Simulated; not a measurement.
# Pr2O2I2, PBEsol: a self-consistent calculation at fixed positions

Program: an electronic-structure code (development build), plane waves with its own PAW datasets. The cell matches entry 1530611 of the Crystallography Open Database, at 1.001 times its volume per atom.

## Input

Lengths are in Å, energies in eV and positions fractional. Keys for the starting density, mixing and convergence are left out.

```yaml
crystal:
  lattice:
    - [4.087914, 0.0, 0.0]
    - [0.0, 4.087914, 0.0]
    - [0.0, 0.0, 9.166291]
  atoms:
    - { symbol: Pr, position: [0.0, 0.5, 0.131] }
    - { symbol: Pr, position: [0.5, 0.0, 0.869] }
    - { symbol: O, position: [0.0, 0.0, 0.0] }
    - { symbol: O, position: [0.5, 0.5, 0.0] }
    - { symbol: I, position: [0.0, 0.5, 0.672] }
    - { symbol: I, position: [0.5, 0.0, 0.328] }
kpoints:
  mp_grid: { grid: [5, 5, 2], shift: [0.5, 0.5, 0.0] }
magnetization:
  spin_polarized: false
scf:
  occupations: { method: fermi_dirac }
  lower_state_search: "off"
hamiltonian:
  pseudopotentials: { kind: paw }
  xc: pbesol
basis:
  ecutwfc: 420
```

## Result

- Free energy: -29679.2044 eV per cell, -4946.5341 eV per atom (its zero depends on the PAW datasets)
- Energy extrapolated to zero smearing: -29678.7231 eV per cell
- Valence electrons: 72
- k-points at the start of the run: 12
- Spin: not polarised

Electrons near each atom are the smooth valence density's integral over a sphere (radii in Å: Pr 1.40, O 0.95, I 1.40). The spheres may overlap, only waves up to 11 Å⁻¹ are summed, and the values aren't ionic charges.

| Atom | Electrons |
|---|---|
| Pr 1 | 10.43 |
| Pr 2 | 10.43 |
| O 3 | 5.65 |
| O 4 | 5.65 |
| I 5 | 15.12 |
| I 6 | 15.12 |

Long-wave Fourier components of the smooth valence density, as its integral over the cell times exp(-iG·r), in electrons:

| h k l | d, Å | Re | Im |
|---|---|---|---|
| 0 0 1 | 9.166 | 12.5 | 0.00 |
| 0 0 2 | 4.583 | -5.27 | 0.00 |
| 0 1 1 | 3.733 | 0.00 | -10.5 |
| 0 1 -1 | 3.733 | 0.00 | 10.5 |
| 1 0 1 | 3.733 | 0.00 | 10.5 |
| 1 0 -1 | 3.733 | 0.00 | -10.5 |
| 0 0 3 | 3.055 | 20.4 | 0.00 |
| 0 1 2 | 3.051 | 0.00 | 28.6 |
| 0 1 -2 | 3.051 | 0.00 | -28.6 |
| 1 0 2 | 3.051 | 0.00 | -28.6 |
| 1 0 -2 | 3.051 | 0.00 | 28.6 |
| 1 1 0 | 2.891 | -21.3 | 0.00 |
| 1 -1 0 | 2.891 | -21.3 | 0.00 |
| 1 1 1 | 2.757 | 10.5 | 0.00 |

This state isn't known to be the ground state.
